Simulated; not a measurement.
# La4Sb4Au4, a composed functional: a self-consistent calculation at fixed positions

Program: an electronic-structure code (development build), plane waves with its own PAW datasets. The cell is a slab in vacuum. It was generated, and needn't be a real material.

## Input

Lengths are in Å, energies in eV and positions fractional. Keys for the starting density, mixing and convergence are left out.

```yaml
crystal:
  lattice:
    - [16.69779, 0.0, 0.0]
    - [-0.016692, -4.549902, 0.0]
    - [0.0, 0.0, 20.06271732]
  atoms:
    - { symbol: La, position: [0.995023, 0.11441, 0.42367142] }
    - { symbol: La, position: [0.511652, 0.121327, 0.42475738] }
    - { symbol: Sb, position: [0.126408, 0.588194, 0.48930236] }
    - { symbol: Sb, position: [0.617383, 0.067306, 0.55380988] }
    - { symbol: Sb, position: [0.402632, 0.596152, 0.50124574] }
    - { symbol: Sb, position: [0.891693, 0.082123, 0.57632858] }
    - { symbol: Au, position: [0.658041, 0.588801, 0.51008467] }
    - { symbol: Au, position: [0.161787, 0.035193, 0.56111249] }
    - { symbol: Au, position: [0.843476, 0.549428, 0.48874242] }
    - { symbol: Au, position: [0.343565, 0.128372, 0.57023635] }
    - { symbol: La, position: [0.248606, 0.089741, 0.42636298] }
    - { symbol: La, position: [0.75158, 0.066499, 0.4256482] }
kpoints:
  mp_grid: { grid: [1, 4, 1], shift: [0.0, 0.5, 0.0] }
magnetization:
  spin_polarized: false
scf:
  occupations: { method: fermi_dirac, width: 0.0155 }
  lower_state_search: "off"
hamiltonian:
  pseudopotentials: { kind: paw }
  xc: { exchange: { b88: 0.17, rpbe: 0.83 }, correlation: pbesol }
efield:
  axis: 3
  dipole_correction: true
basis:
  ecutwfc: 420
```

## Result

- Free energy: -103847.6368 eV per cell, -8653.9697 eV per atom (its zero depends on the PAW datasets)
- Energy extrapolated to zero smearing: -103847.6364 eV per cell
- Valence electrons: 180
- k-points at the start of the run: 2
- Spin: not polarised

Electrons near each atom are the smooth valence density's integral over a sphere (radii in Å: La 1.40, Sb 1.40, Au 1.40). The spheres may overlap, only waves up to 11 Å⁻¹ are summed, and the values aren't ionic charges.

| Atom | Electrons |
|---|---|
| La 1 | 8.10 |
| La 2 | 8.18 |
| Sb 3 | 13.18 |
| Sb 4 | 13.26 |
| Sb 5 | 13.07 |
| Sb 6 | 12.91 |
| Au 7 | 17.98 |
| Au 8 | 17.79 |
| Au 9 | 17.79 |
| Au 10 | 17.71 |
| La 11 | 8.14 |
| La 12 | 8.18 |

Long-wave Fourier components of the smooth valence density, as its integral over the cell times exp(-iG·r), in electrons:

| h k l | d, Å | Re | Im |
|---|---|---|---|
| 0 0 1 | 20.063 | -167 | 6.63 |
| 1 0 0 | 16.698 | -1.32 | 1.12 |
| 1 0 1 | 12.834 | 6.81 | -3.30 |
| 1 0 -1 | 12.834 | -3.23 | -0.51 |
| 0 0 2 | 10.031 | 131 | -13.6 |
| 1 0 2 | 8.599 | -11.8 | 7.23 |
| 1 0 -2 | 8.599 | 5.89 | 1.09 |
| 2 0 0 | 8.349 | -20.2 | -1.12 |
| 2 0 1 | 7.708 | 17.4 | -2.07 |
| 2 0 -1 | 7.708 | 21.2 | 6.32 |
| 0 0 3 | 6.688 | -85.8 | 19.7 |
| 2 0 2 | 6.417 | -14.3 | 2.65 |
| 2 0 -2 | 6.417 | -18.7 | -12.0 |
| 1 0 3 | 6.208 | 14.8 | -12.5 |

This state isn't known to be the ground state.
